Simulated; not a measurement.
# SiMoO3, HSE06: a self-consistent calculation at fixed positions

Program: an electronic-structure code (development build), plane waves with its own PAW datasets. The cell is a known structure type with other elements put in, at an estimated volume. It was generated, and needn't be a real material.

## Input

Lengths are in Å, energies in eV and positions fractional. Keys for the starting density, mixing and convergence are left out.

```yaml
crystal:
  lattice:
    - [3.55867591, 0.0, 0.0]
    - [0.0, 3.55867591, 0.0]
    - [0.0, 0.0, 3.57486865]
  atoms:
    - { symbol: Si, position: [0.0, 0.0, 0.0] }
    - { symbol: Mo, position: [0.5, 0.5, 0.482], spin: 2.0 }
    - { symbol: O, position: [0.5, 0.5, 0.016] }
    - { symbol: O, position: [0.5, 0.0, 0.515] }
    - { symbol: O, position: [0.0, 0.5, 0.515] }
kpoints:
  mp_grid: { grid: [5, 5, 5], shift: [0, 0, 0] }
magnetization:
  spin_polarized: true
scf:
  occupations: { method: methfessel_paxton, width: 0.1014 }
hamiltonian:
  pseudopotentials: { kind: paw }
  xc: hse06
basis:
  ecutwfc: 420
```

## Result

- Free energy: -7288.5888 eV per cell, -1457.7178 eV per atom (its zero depends on the PAW datasets)
- Energy extrapolated to zero smearing: -7288.5890 eV per cell
- Valence electrons: 36
- k-points at the start of the run: 18
- Spin: collinear
- Total spin moment of the cell: about 0.2 μB

Electrons near each atom are the smooth valence density's integral over a sphere (radii in Å: Si 1.40, Mo 1.40, O 0.95). The spheres may overlap, only waves up to 11 Å⁻¹ are summed, and the values aren't ionic charges. The spin moments are the program's own, from other spheres that don't overlap.

| Atom | Electrons | Spin moment, μB |
|---|---|---|
| Si 1 | 2.80 | 0.00 |
| Mo 2 | 16.01 | 0.07 |
| O 3 | 6.11 | 0.01 |
| O 4 | 6.07 | 0.00 |
| O 5 | 6.07 | 0.00 |

Long-wave Fourier components of the smooth valence density, as its integral over the cell times exp(-iG·r), in electrons:

| h k l | d, Å | Re | Im |
|---|---|---|---|
| 0 0 1 | 3.575 | -12.3 | -0.60 |
| 0 1 0 | 3.559 | -12.4 | 0.00 |
| 1 0 0 | 3.559 | -12.4 | 0.00 |
| 0 1 1 | 2.522 | 2.81 | 1.10 |
| 0 1 -1 | 2.522 | 2.81 | -1.10 |
| 1 0 1 | 2.522 | 2.81 | 1.10 |
| 1 0 -1 | 2.522 | 2.81 | -1.10 |
| 1 1 0 | 2.516 | 2.81 | 0.00 |
| 1 -1 0 | 2.516 | 2.81 | 0.00 |
| 1 1 1 | 2.058 | 5.05 | -1.46 |
| 1 1 -1 | 2.058 | 5.05 | 1.46 |
| 1 -1 1 | 2.058 | 5.05 | -1.46 |
| 1 -1 -1 | 2.058 | 5.05 | 1.46 |
| 0 0 2 | 1.787 | 11.0 | -0.74 |

This state isn't known to be the ground state.
